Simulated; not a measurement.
# TiS2Li, PBE with spin-orbit coupling: a self-consistent calculation at fixed positions

Program: an electronic-structure code (development build), plane waves with its own PAW datasets. The cell matches entry 1529788 of the Crystallography Open Database, at 1.004 times its volume per atom.

## Input

Lengths are in Å, energies in eV and positions fractional. Keys for the starting density, mixing and convergence are left out.

```yaml
crystal:
  lattice:
    - [1.731686, 2.999366, 0.0]
    - [-1.731686, 2.999366, 0.0]
    - [0.0, 0.0, 6.19572]
  atoms:
    - { symbol: Ti, position: [0.0, 0.0, 0.0], spin: 1, spin_axis: [0.10981, -0.47907, -0.87088] }
    - { symbol: S, position: [0.33333, 0.33334, 0.238] }
    - { symbol: S, position: [0.66667, 0.66666, 0.762] }
    - { symbol: Li, position: [0.0, 0.0, 0.5] }
kpoints:
  mp_grid: { grid: [6, 6, 3], shift: [0.0, 0.0, 0.0] }
magnetization:
  noncollinear: true
  spin_orbit: true
scf:
  occupations: { method: fermi_dirac }
hamiltonian:
  pseudopotentials: { kind: paw_fr }
  xc: pbe
basis:
  ecutwfc: 420
```

## Result

- Free energy: -4514.3777 eV per cell, -1128.5944 eV per atom (its zero depends on the PAW datasets)
- Energy extrapolated to zero smearing: -4514.3381 eV per cell
- Valence electrons: 27
- k-points at the start of the run: 56
- Spin: spinor wavefunctions
- Total spin moment of the cell: about (0.0, 0.0, -0.1) μB

Electrons near each atom are the smooth valence density's integral over a sphere (radii in Å: Ti 1.40, S 1.32, Li 1.40). The spheres may overlap, only waves up to 11 Å⁻¹ are summed, and the values aren't ionic charges. The spin moments are the program's own, under a smooth weight round each atom that overlaps its neighbours', so an atom can show some of a neighbour's spin and they needn't add up to the total.

| Atom | Electrons | Spin moment (x, y, z), μB |
|---|---|---|
| Ti 1 | 10.98 | 0.01, -0.03, -0.06 |
| S 2 | 5.45 | 0.00, 0.00, 0.00 |
| S 3 | 5.45 | 0.00, 0.00, 0.00 |
| Li 4 | 2.80 | 0.00, 0.00, 0.00 |

Long-wave Fourier components of the smooth valence density, as its integral over the cell times exp(-iG·r), in electrons:

| h k l | d, Å | Re | Im |
|---|---|---|---|
| 0 0 1 | 6.196 | 8.60 | 0.00 |
| 0 0 2 | 3.098 | 3.69 | 0.00 |
| 1 0 0 | 2.999 | 6.46 | 0.00 |
| 0 1 0 | 2.999 | 6.46 | 0.00 |
| 1 1 0 | 2.999 | 6.46 | 0.00 |
| 0 1 1 | 2.700 | 1.00 | 0.00 |
| 0 1 -1 | 2.700 | 8.46 | 0.00 |
| 1 0 1 | 2.700 | 1.00 | 0.00 |
| 1 0 -1 | 2.700 | 8.46 | 0.00 |
| 1 1 1 | 2.700 | 8.46 | 0.00 |
| 1 1 -1 | 2.700 | 1.00 | 0.00 |
| 0 1 2 | 2.155 | 7.56 | 0.00 |
| 0 1 -2 | 2.155 | 8.20 | 0.00 |
| 1 0 2 | 2.155 | 7.56 | 0.00 |

This state isn't known to be the ground state.
